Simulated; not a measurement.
# Sb2Na6, a composed functional: a self-consistent calculation at fixed positions

Program: an electronic-structure code (development build), plane waves with its own PAW datasets. The cell matches entry 1010292 of the Crystallography Open Database, at 1.025 times its volume per atom.

## Input

Lengths are in Å, energies in eV and positions fractional. Keys for the starting density, mixing and convergence are left out.

```yaml
crystal:
  lattice:
    - [5.399622, 0.0, 0.0]
    - [-2.699811, 4.676214, 0.0]
    - [0.0, 0.0, 9.575128]
  atoms:
    - { symbol: Sb, position: [0.3333, 0.6667, 0.25] }
    - { symbol: Sb, position: [0.6666, 0.3333, 0.75] }
    - { symbol: Na, position: [0.0, 0.0, 0.25] }
    - { symbol: Na, position: [0.0, 0.0, 0.75] }
    - { symbol: Na, position: [0.3333, 0.6667, 0.583] }
    - { symbol: Na, position: [0.6666, 0.3333, 0.083] }
    - { symbol: Na, position: [0.3333, 0.6667, 0.917] }
    - { symbol: Na, position: [0.6667, 0.3334, 0.417] }
kpoints:
  mp_grid: { grid: [4, 4, 2], shift: [0.0, 0.0, 0.5] }
magnetization:
  spin_polarized: false
scf:
  occupations: { method: fermi_dirac }
  lower_state_search: "off"
hamiltonian:
  pseudopotentials: { kind: paw }
  xc: { exchange: r2scan, correlation: pbe }
basis:
  ecutwfc: 500
```

## Result

- Free energy: -21934.1145 eV per cell, -2741.7643 eV per atom (its zero depends on the PAW datasets)
- Energy extrapolated to zero smearing: -21934.1145 eV per cell
- Valence electrons: 84
- k-points at the start of the run: 16
- Spin: not polarised

Electrons near each atom are the smooth valence density's integral over a sphere (radii in Å: Sb 1.40, Na 1.40). The spheres may overlap, only waves up to 11 Å⁻¹ are summed, and the values aren't ionic charges.

| Atom | Electrons |
|---|---|
| Sb 1 | 13.12 |
| Sb 2 | 13.12 |
| Na 3 | 8.26 |
| Na 4 | 8.26 |
| Na 5 | 8.21 |
| Na 6 | 8.21 |
| Na 7 | 8.21 |
| Na 8 | 8.21 |

Long-wave Fourier components of the smooth valence density, as its integral over the cell times exp(-iG·r), in electrons:

| h k l | d, Å | Re | Im |
|---|---|---|---|
| 0 0 2 | 4.788 | -24.3 | 0.00 |
| 0 1 0 | 4.676 | -12.1 | 0.00 |
| 1 0 0 | 4.676 | -12.1 | -0.01 |
| 1 -1 0 | 4.676 | -12.1 | -0.01 |
| 0 1 1 | 4.202 | 6.85 | 0.00 |
| 0 1 -1 | 4.202 | -6.84 | 0.00 |
| 1 0 1 | 4.202 | -6.84 | -0.01 |
| 1 0 -1 | 4.202 | 6.84 | 0.00 |
| 1 -1 1 | 4.202 | 6.84 | 0.00 |
| 1 -1 -1 | 4.202 | -6.84 | 0.00 |
| 0 1 2 | 3.345 | -11.2 | 0.00 |
| 0 1 -2 | 3.345 | -11.2 | 0.00 |
| 1 0 2 | 3.345 | -11.2 | 0.01 |
| 1 0 -2 | 3.345 | -11.2 | 0.00 |

This state isn't known to be the ground state.
